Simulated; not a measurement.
# MoICa2, a composed functional: a self-consistent calculation at fixed positions

Program: an electronic-structure code (development build), plane waves with its own PAW datasets. The cell is a known structure type with other elements put in, at an estimated volume. It was generated, and needn't be a real material.

## Input

Lengths are in Å, energies in eV and positions fractional. Keys for the starting density, mixing and convergence are left out.

```yaml
crystal:
  lattice:
    - [2.173507, 3.76462, 0.0]
    - [-2.173507, 3.76462, 0.0]
    - [-2.173507, 1.25487, 7.345533]
  atoms:
    - { symbol: Mo, position: [0.5, 0.0, 0.5] }
    - { symbol: I, position: [0.0, 0.0, 0.0] }
    - { symbol: Ca, position: [0.2313, 0.5374, 0.6939] }
    - { symbol: Ca, position: [0.7687, 0.4626, 0.3061] }
kpoints:
  mp_grid: { grid: [5, 5, 3], shift: [0.0, 0.0, 0.0] }
magnetization:
  spin_polarized: false
scf:
  occupations: { method: fermi_dirac, width: 0.1298 }
  lower_state_search: "off"
hamiltonian:
  pseudopotentials: { kind: paw }
  xc: { exchange: { rpw86: 0.19, slater: 0.81 }, correlation: lyp }
basis:
  ecutwfc: 420
```

## Result

- Free energy: -15709.1982 eV per cell, -3927.2995 eV per atom (its zero depends on the PAW datasets)
- Energy extrapolated to zero smearing: -15708.9648 eV per cell
- Valence electrons: 51
- k-points at the start of the run: 24
- Spin: not polarised

Electrons near each atom are the smooth valence density's integral over a sphere (radii in Å: Mo 1.40, I 1.40, Ca 1.40). The spheres may overlap, only waves up to 11 Å⁻¹ are summed, and the values aren't ionic charges.

| Atom | Electrons |
|---|---|
| Mo 1 | 12.56 |
| I 2 | 15.09 |
| Ca 3 | 8.60 |
| Ca 4 | 8.60 |

Long-wave Fourier components of the smooth valence density, as its integral over the cell times exp(-iG·r), in electrons:

| h k l | d, Å | Re | Im |
|---|---|---|---|
| 0 0 1 | 7.346 | -3.36 | 0.00 |
| 0 1 1 | 3.711 | 4.10 | 0.00 |
| 1 1 0 | 3.711 | 4.10 | 0.00 |
| 1 0 0 | 3.711 | 4.10 | 0.00 |
| 0 0 2 | 3.673 | 11.2 | 0.00 |
| 0 1 0 | 3.562 | 8.18 | 0.00 |
| 1 1 1 | 3.562 | 8.18 | 0.00 |
| 1 0 -1 | 3.562 | 8.18 | 0.00 |
| 0 1 2 | 3.108 | 28.6 | 0.00 |
| 1 0 1 | 3.108 | 28.6 | 0.00 |
| 1 1 -1 | 3.108 | 28.6 | 0.00 |
| 0 1 -1 | 2.862 | 8.37 | 0.00 |
| 1 1 2 | 2.862 | 8.37 | 0.00 |
| 1 0 -2 | 2.862 | 8.37 | 0.00 |

This state isn't known to be the ground state.
